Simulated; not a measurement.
# Ce2As2, PBE: a self-consistent calculation at fixed positions

Program: an electronic-structure code (development build), plane waves with its own PAW datasets. The cell matches entry 9008610 of the Crystallography Open Database, at 0.984 times its volume per atom.

## Input

Lengths are in Å, energies in eV and positions fractional. Keys for the starting density, mixing and convergence are left out.

```yaml
crystal:
  lattice:
    - [0.0, 6.02689068, 6.02689068]
    - [3.01344534, 0.0, 3.01344534]
    - [3.01344534, 3.01344534, 0.0]
  atoms:
    - { symbol: Ce, position: [0.0, 0.0, 0.0], spin: 1.0 }
    - { symbol: Ce, position: [0.5, 0.0, 0.0], spin: 1.0 }
    - { symbol: As, position: [0.25, 0.5, 0.5] }
    - { symbol: As, position: [0.75, 0.5, 0.5] }
kpoints:
  mp_grid: { grid: [3, 5, 5], shift: [0.0, 0.5, 0.5] }
magnetization:
  spin_polarized: true
scf:
  occupations: { method: fermi_dirac }
hamiltonian:
  pseudopotentials: { kind: paw }
  xc: pbe
basis:
  ecutwfc: 420
```

## Result

- Free energy: -22869.3370 eV per cell, -5717.3343 eV per atom (its zero depends on the PAW datasets)
- Energy extrapolated to zero smearing: -22869.1440 eV per cell
- Valence electrons: 54
- k-points at the start of the run: 24
- Spin: collinear
- Total spin moment of the cell: about 1.5 μB

Electrons near each atom are the smooth valence density's integral over a sphere (radii in Å: Ce 1.40, As 1.40). The spheres may overlap, only waves up to 11 Å⁻¹ are summed, and the values aren't ionic charges. The spin moments are the program's own, from other spheres that don't overlap.

| Atom | Electrons | Spin moment, μB |
|---|---|---|
| Ce 1 | 9.28 | 0.69 |
| Ce 2 | 9.28 | 0.69 |
| As 3 | 14.19 | -0.03 |
| As 4 | 14.19 | -0.03 |

Long-wave Fourier components of the smooth valence density, as its integral over the cell times exp(-iG·r), in electrons:

| h k l | d, Å | Re | Im |
|---|---|---|---|
| 0 0 1 | 3.480 | -10.8 | 0.00 |
| 0 1 0 | 3.480 | -10.8 | 0.00 |
| 2 0 0 | 3.480 | -10.8 | 0.00 |
| 2 1 1 | 3.480 | -10.8 | 0.00 |
| 0 1 1 | 3.013 | 29.4 | 0.00 |
| 2 0 1 | 3.013 | 29.4 | 0.00 |
| 2 1 0 | 3.013 | 29.4 | 0.00 |
| 0 1 -1 | 2.131 | 19.1 | 0.00 |
| 2 0 -1 | 2.131 | 19.1 | 0.00 |
| 2 1 2 | 2.131 | 19.1 | 0.00 |
| 2 2 1 | 2.131 | 19.1 | 0.00 |
| 2 -1 0 | 2.131 | 19.1 | 0.00 |
| 4 1 1 | 2.131 | 19.1 | 0.00 |
| 0 1 2 | 1.817 | -10.9 | 0.00 |

This state isn't known to be the ground state. An open f shell has many self-consistent states, and a run often ends in a higher one.
